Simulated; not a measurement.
# BaAu2Ga2, BLYP: a self-consistent calculation at fixed positions

Program: an electronic-structure code (development build), plane waves with its own PAW datasets. The cell is a known structure type with other elements put in, at an estimated volume. It was generated, and needn't be a real material.

## Input

Lengths are in Å, energies in eV and positions fractional. Keys for the starting density, mixing and convergence are left out.

```yaml
crystal:
  lattice:
    - [0.0, 4.437193, 0.0]
    - [4.437193, 0.0, 0.0]
    - [2.218596, 2.218596, -5.238442]
  atoms:
    - { symbol: Ba, position: [0.0, 0.0, 0.0] }
    - { symbol: Au, position: [0.75, 0.25, 0.5] }
    - { symbol: Au, position: [0.25, 0.75, 0.5] }
    - { symbol: Ga, position: [0.3842, 0.3842, 0.2316] }
    - { symbol: Ga, position: [0.6158, 0.6158, 0.7684] }
kpoints:
  mp_grid: { grid: [5, 5, 4], shift: [0.0, 0.0, 0.5] }
magnetization:
  spin_polarized: false
scf:
  occupations: { method: gaussian, width: 0.2483 }
  lower_state_search: "off"
hamiltonian:
  pseudopotentials: { kind: paw }
  xc: blyp
basis:
  ecutwfc: 420
```

## Result

- Free energy: -39907.9321 eV per cell, -7981.5864 eV per atom (its zero depends on the PAW datasets)
- Energy extrapolated to zero smearing: -39907.8840 eV per cell
- Valence electrons: 74
- k-points at the start of the run: 30
- Spin: not polarised

Electrons near each atom are the smooth valence density's integral over a sphere (radii in Å: Ba 1.40, Au 1.40, Ga 1.40). The spheres may overlap, only waves up to 11 Å⁻¹ are summed, and the values aren't ionic charges.

| Atom | Electrons |
|---|---|
| Ba 1 | 7.47 |
| Au 2 | 18.01 |
| Au 3 | 18.01 |
| Ga 4 | 12.28 |
| Ga 5 | 12.28 |

Long-wave Fourier components of the smooth valence density, as its integral over the cell times exp(-iG·r), in electrons:

| h k l | d, Å | Re | Im |
|---|---|---|---|
| 0 0 1 | 5.238 | -22.8 | 0.00 |
| 0 1 0 | 4.086 | -10.3 | 0.00 |
| 0 1 1 | 4.086 | -10.3 | 0.00 |
| 1 0 0 | 4.086 | -10.3 | 0.00 |
| 1 0 1 | 4.086 | -10.3 | 0.00 |
| 1 -1 0 | 3.138 | -2.02 | 0.00 |
| 1 1 1 | 3.138 | -2.02 | 0.00 |
| 0 1 2 | 2.744 | 12.7 | 0.00 |
| 0 1 -1 | 2.744 | 12.7 | 0.00 |
| 1 0 2 | 2.744 | 12.7 | 0.00 |
| 1 0 -1 | 2.744 | 12.7 | 0.00 |
| 1 1 0 | 2.692 | 25.8 | 0.00 |
| 1 1 2 | 2.692 | 25.8 | 0.00 |
| 1 -1 1 | 2.692 | 25.8 | 0.00 |

This state isn't known to be the ground state.
